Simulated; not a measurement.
# Yb4As4Sr4, r2SCAN: a self-consistent calculation at fixed positions

Program: an electronic-structure code (development build), plane waves with its own PAW datasets. The cell is a known structure type with other elements put in, at an estimated volume. It was generated, and needn't be a real material.

## Input

Lengths are in Å, energies in eV and positions fractional. Keys for the starting density, mixing and convergence are left out.

```yaml
crystal:
  lattice:
    - [7.878755, 0.0, 0.0]
    - [0.0, 4.580029, 0.0]
    - [0.0, 0.0, 9.04389]
  atoms:
    - { symbol: Yb, position: [0.02392, 0.25, 0.67861] }
    - { symbol: Yb, position: [0.47608, 0.75, 0.17861] }
    - { symbol: Yb, position: [0.52392, 0.25, 0.82139] }
    - { symbol: Yb, position: [0.97608, 0.75, 0.32139] }
    - { symbol: As, position: [0.1388, 0.25, 0.0571] }
    - { symbol: As, position: [0.3612, 0.75, 0.5571] }
    - { symbol: As, position: [0.6388, 0.25, 0.4429] }
    - { symbol: As, position: [0.8612, 0.75, 0.9429] }
    - { symbol: Sr, position: [0.2741, 0.25, 0.3768] }
    - { symbol: Sr, position: [0.2259, 0.75, 0.8768] }
    - { symbol: Sr, position: [0.7741, 0.25, 0.1232] }
    - { symbol: Sr, position: [0.7259, 0.75, 0.6232] }
kpoints:
  mp_grid: { grid: [3, 4, 2], shift: [0.5, 0.5, 0.0] }
magnetization:
  spin_polarized: false
scf:
  occupations: { method: fermi_dirac }
  lower_state_search: standard
hamiltonian:
  pseudopotentials: { kind: paw }
  xc: r2scan
basis:
  ecutwfc: 500
```

## Result

- Free energy: -88906.0318 eV per cell, -7408.8360 eV per atom (its zero depends on the PAW datasets)
- Energy extrapolated to zero smearing: -88905.8698 eV per cell
- Valence electrons: 196
- k-points at the start of the run: 8
- Spin: not polarised

Electrons near each atom are the smooth valence density's integral over a sphere (radii in Å: Yb 1.40, As 1.40, Sr 1.40). The spheres may overlap, only waves up to 11 Å⁻¹ are summed, and the values aren't ionic charges.

| Atom | Electrons |
|---|---|
| Yb 1 | 22.02 |
| Yb 2 | 22.02 |
| Yb 3 | 22.02 |
| Yb 4 | 22.02 |
| As 5 | 14.07 |
| As 6 | 14.07 |
| As 7 | 14.07 |
| As 8 | 14.07 |
| Sr 9 | 8.24 |
| Sr 10 | 8.24 |
| Sr 11 | 8.24 |
| Sr 12 | 8.24 |

Long-wave Fourier components of the smooth valence density, as its integral over the cell times exp(-iG·r), in electrons:

| h k l | d, Å | Re | Im |
|---|---|---|---|
| 1 0 1 | 5.941 | -0.70 | 0.00 |
| 1 0 -1 | 5.941 | -0.70 | 0.00 |
| 0 0 2 | 4.522 | -10.9 | 0.00 |
| 0 1 1 | 4.086 | 34.2 | 0.00 |
| 0 1 -1 | 4.086 | -34.2 | 0.00 |
| 2 0 0 | 3.939 | 40.4 | 0.00 |
| 1 0 2 | 3.922 | -8.82 | 0.00 |
| 1 0 -2 | 3.922 | 8.82 | 0.00 |
| 1 1 1 | 3.627 | -11.9 | 0.00 |
| 1 1 -1 | 3.627 | -11.9 | 0.00 |
| 1 -1 1 | 3.627 | 11.9 | 0.00 |
| 1 -1 -1 | 3.627 | 11.9 | 0.00 |
| 2 0 1 | 3.612 | 8.35 | 0.00 |
| 2 0 -1 | 3.612 | -8.35 | 0.00 |

This state isn't known to be the ground state.
